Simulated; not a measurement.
# TiAl17N18, PBE +U: a self-consistent calculation at fixed positions

Program: an electronic-structure code (development build), plane waves with its own PAW datasets. The cell is a crystal's, with a point defect. It was generated, and needn't be a real material.

## Input

Lengths are in Å, energies in eV and positions fractional. Keys for the starting density, mixing and convergence are left out.

```yaml
crystal:
  lattice:
    - [9.34537512, 0.0, 0.0]
    - [-4.67268756, 8.09333226, 0.0]
    - [0.0, 0.0, 5.03092694]
  atoms:
    - { symbol: Ti, position: [0.111111111, 0.888888889, 0.0], spin: 2.0 }
    - { symbol: Al, position: [0.111111111, 0.222222222, 0.0] }
    - { symbol: Al, position: [0.111111111, 0.555555556, 0.0] }
    - { symbol: Al, position: [0.444444444, 0.888888889, 0.0] }
    - { symbol: Al, position: [0.444444444, 0.222222222, 0.0] }
    - { symbol: Al, position: [0.444444444, 0.555555556, 0.0] }
    - { symbol: Al, position: [0.777777778, 0.888888889, 0.0] }
    - { symbol: Al, position: [0.777777778, 0.222222222, 0.0] }
    - { symbol: Al, position: [0.777777778, 0.555555556, 0.0] }
    - { symbol: Al, position: [0.222222222, 0.777777778, 0.5] }
    - { symbol: Al, position: [0.222222222, 0.111111111, 0.5] }
    - { symbol: Al, position: [0.222222222, 0.444444444, 0.5] }
    - { symbol: Al, position: [0.555555556, 0.777777778, 0.5] }
    - { symbol: Al, position: [0.555555556, 0.111111111, 0.5] }
    - { symbol: Al, position: [0.555555556, 0.444444444, 0.5] }
    - { symbol: Al, position: [0.888888889, 0.777777778, 0.5] }
    - { symbol: Al, position: [0.888888889, 0.111111111, 0.5] }
    - { symbol: Al, position: [0.888888889, 0.444444444, 0.5] }
    - { symbol: "N", position: [0.111111111, 0.888888889, 0.404260615] }
    - { symbol: "N", position: [0.111111111, 0.222222222, 0.379] }
    - { symbol: "N", position: [0.111111111, 0.555555556, 0.379] }
    - { symbol: "N", position: [0.444444444, 0.888888889, 0.379] }
    - { symbol: "N", position: [0.444444444, 0.222222222, 0.379] }
    - { symbol: "N", position: [0.444444444, 0.555555556, 0.379] }
    - { symbol: "N", position: [0.777777778, 0.888888889, 0.379] }
    - { symbol: "N", position: [0.777777778, 0.222222222, 0.379] }
    - { symbol: "N", position: [0.777777778, 0.555555556, 0.379] }
    - { symbol: "N", position: [0.229658963, 0.770341037, 0.870901389] }
    - { symbol: "N", position: [0.229658963, 0.125984592, 0.870901389] }
    - { symbol: "N", position: [0.222222222, 0.444444444, 0.879] }
    - { symbol: "N", position: [0.555555556, 0.777777778, 0.879] }
    - { symbol: "N", position: [0.555555556, 0.111111111, 0.879] }
    - { symbol: "N", position: [0.555555556, 0.444444444, 0.879] }
    - { symbol: "N", position: [0.874015408, 0.770341037, 0.870901389] }
    - { symbol: "N", position: [0.888888889, 0.111111111, 0.879] }
    - { symbol: "N", position: [0.888888889, 0.444444444, 0.879] }
kpoints:
  mp_grid: { grid: [3, 3, 4], shift: [0.0, 0.0, 0.0] }
magnetization:
  spin_polarized: true
scf:
  occupations: { method: fermi_dirac }
hamiltonian:
  pseudopotentials: { kind: paw }
  xc: pbe
  hubbard:
    projectors: all-electron-ortho-atomic
    sites: [{ species: Ti, l: d, u_eff: 4.3 }]
basis:
  ecutwfc: 420
total_charge: -1
```

## Result

- Free energy: -18583.3551 eV per cell, -516.2043 eV per atom (its zero depends on the PAW datasets)
- Energy extrapolated to zero smearing: -18583.3537 eV per cell
- Valence electrons: 154
- k-points at the start of the run: 10
- Spin: collinear
- Total spin moment of the cell: about 2.0 μB

Electrons near each atom are the smooth valence density's integral over a sphere (radii in Å: Ti 1.40, Al 1.40, N 1.02). The spheres may overlap, only waves up to 11 Å⁻¹ are summed, and the values aren't ionic charges. The spin moments are the program's own, from other spheres that don't overlap.

| Atom | Electrons | Spin moment, μB |
|---|---|---|
| Ti 1 | 11.68 | 1.20 |
| Al 2 | 3.49 | 0.00 |
| Al 3 | 3.49 | 0.00 |
| Al 4 | 3.49 | 0.00 |
| Al 5 | 3.49 | 0.00 |
| Al 6 | 3.40 | 0.00 |
| Al 7 | 3.49 | 0.00 |
| Al 8 | 3.41 | 0.00 |
| Al 9 | 3.49 | 0.00 |
| Al 10 | 3.55 | 0.00 |
| Al 11 | 3.55 | 0.00 |
| Al 12 | 3.40 | 0.00 |
| Al 13 | 3.40 | 0.00 |
| Al 14 | 3.40 | 0.00 |
| Al 15 | 3.40 | 0.00 |
| Al 16 | 3.55 | 0.00 |
| Al 17 | 3.40 | 0.00 |
| Al 18 | 3.40 | 0.00 |
| N 19 | 5.20 | 0.00 |
| N 20 | 5.17 | 0.00 |
| N 21 | 5.17 | 0.00 |
| N 22 | 5.17 | 0.00 |
| N 23 | 5.17 | 0.00 |
| N 24 | 5.17 | 0.00 |
| N 25 | 5.17 | 0.00 |
| N 26 | 5.18 | 0.00 |
| N 27 | 5.17 | 0.00 |
| N 28 | 5.21 | 0.00 |
| N 29 | 5.21 | 0.00 |
| N 30 | 5.18 | 0.00 |
| N 31 | 5.18 | 0.00 |
| N 32 | 5.17 | 0.00 |
| N 33 | 5.18 | 0.00 |
| N 34 | 5.21 | 0.00 |
| N 35 | 5.17 | 0.00 |
| N 36 | 5.17 | 0.00 |

Eigenvalues of the Hubbard occupation matrices (spin up; spin down):

- Ti 1 3d: 0.14 0.14 0.14 0.94 0.94; 0.05 0.05 0.12 0.12 0.13

Long-wave Fourier components of the smooth valence density, as its integral over the cell times exp(-iG·r), in electrons:

| h k l | d, Å | Re | Im |
|---|---|---|---|
| 0 1 0 | 8.093 | 5.94 | 5.42 |
| 1 0 0 | 8.093 | 5.94 | -5.42 |
| 1 -1 0 | 8.093 | 1.72 | -7.86 |
| 0 0 1 | 5.031 | 7.36 | 1.22 |
| 1 1 0 | 4.673 | 7.04 | 0.00 |
| 1 -2 0 | 4.673 | -3.52 | -6.10 |
| 2 -1 0 | 4.673 | -3.52 | -6.10 |
| 0 1 1 | 4.273 | 4.60 | 4.56 |
| 0 1 -1 | 4.273 | 5.49 | 4.36 |
| 1 0 1 | 4.273 | 5.49 | -4.36 |
| 1 0 -1 | 4.273 | 4.60 | -4.56 |
| 1 -1 1 | 4.273 | 1.65 | -6.27 |
| 1 -1 -1 | 4.273 | 1.03 | -6.93 |
| 0 2 0 | 4.047 | 0.15 | 6.92 |

This state isn't known to be the ground state.
